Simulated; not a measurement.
# PbF6Rb2S4InSn, PBE: a self-consistent calculation at fixed positions

Program: an electronic-structure code (development build), plane waves with its own PAW datasets. The cell is a stack of two films. It was generated, and needn't be a real material.

## Input

Lengths are in Å, energies in eV and positions fractional. Keys for the starting density, mixing and convergence are left out.

```yaml
crystal:
  lattice:
    - [6.23255, -0.039425, 0.010256]
    - [3.080587, 5.575059, 0.074305]
    - [0.017641, 0.13145, 10.698271]
  atoms:
    - { symbol: Pb, position: [0.443237, 0.199096, 0.060882] }
    - { symbol: F, position: [0.759367, 0.049877, 0.186339] }
    - { symbol: F, position: [0.935096, 0.705007, 0.46108] }
    - { symbol: F, position: [0.460869, 0.701124, 0.454237] }
    - { symbol: F, position: [0.28285, 0.04726, 0.186692] }
    - { symbol: F, position: [0.272803, 0.530235, 0.180129] }
    - { symbol: F, position: [0.931422, 0.232185, 0.457829] }
    - { symbol: Rb, position: [0.781964, 0.539135, 0.187197] }
    - { symbol: Rb, position: [0.436994, 0.214012, 0.448153] }
    - { symbol: S, position: [0.266489, 0.965118, 0.812908] }
    - { symbol: S, position: [0.880776, 0.598979, 0.902812] }
    - { symbol: S, position: [0.797088, 0.689755, 0.599117] }
    - { symbol: S, position: [0.519717, 0.372649, 0.730464] }
    - { symbol: In, position: [0.942322, 0.018126, 0.649493] }
    - { symbol: Sn, position: [0.619892, 0.655544, 0.7624] }
kpoints:
  mp_grid: { grid: [4, 3, 2], shift: [0.0, 0.0, 0.5] }
magnetization:
  spin_polarized: false
scf:
  occupations: { method: fermi_dirac, width: 0.0167 }
  lower_state_search: "off"
hamiltonian:
  pseudopotentials: { kind: paw }
  xc: pbe
basis:
  ecutwfc: 420
```

## Result

- Free energy: -38520.7152 eV per cell, -2568.0477 eV per atom (its zero depends on the PAW datasets)
- Energy extrapolated to zero smearing: -38520.7061 eV per cell
- Valence electrons: 125
- k-points at the start of the run: 12
- Spin: not polarised

Electrons near each atom are the smooth valence density's integral over a sphere (radii in Å: Pb 1.40, F 0.96, Rb 1.40, S 1.32, In 1.40, Sn 1.40). The spheres may overlap, only waves up to 11 Å⁻¹ are summed, and the values aren't ionic charges.

| Atom | Electrons |
|---|---|
| Pb 1 | 11.91 |
| F 2 | 6.63 |
| F 3 | 6.66 |
| F 4 | 6.52 |
| F 5 | 6.64 |
| F 6 | 6.61 |
| F 7 | 6.57 |
| Rb 8 | 7.43 |
| Rb 9 | 7.44 |
| S 10 | 5.36 |
| S 11 | 5.41 |
| S 12 | 5.73 |
| S 13 | 5.37 |
| In 14 | 11.20 |
| Sn 15 | 13.19 |

Long-wave Fourier components of the smooth valence density, as its integral over the cell times exp(-iG·r), in electrons:

| h k l | d, Å | Re | Im |
|---|---|---|---|
| 0 0 1 | 10.696 | -8.84 | 0.47 |
| 0 1 0 | 5.593 | 1.37 | 0.72 |
| 1 0 0 | 5.474 | -10.4 | 12.4 |
| 1 1 0 | 5.415 | -6.06 | -3.00 |
| 0 0 2 | 5.348 | -7.25 | -18.6 |
| 0 1 1 | 5.007 | -16.6 | -9.34 |
| 0 1 -1 | 4.907 | 13.2 | -7.27 |
| 1 0 -1 | 4.891 | -0.94 | -11.4 |
| 1 1 1 | 4.861 | 2.02 | 13.7 |
| 1 0 1 | 4.855 | -25.4 | -6.67 |
| 1 1 -1 | 4.802 | -25.7 | -4.07 |
| 0 1 2 | 3.914 | -7.46 | -19.4 |
| 1 0 -2 | 3.843 | 2.00 | -3.04 |
| 1 1 2 | 3.834 | 3.59 | 7.41 |

This state isn't known to be the ground state.
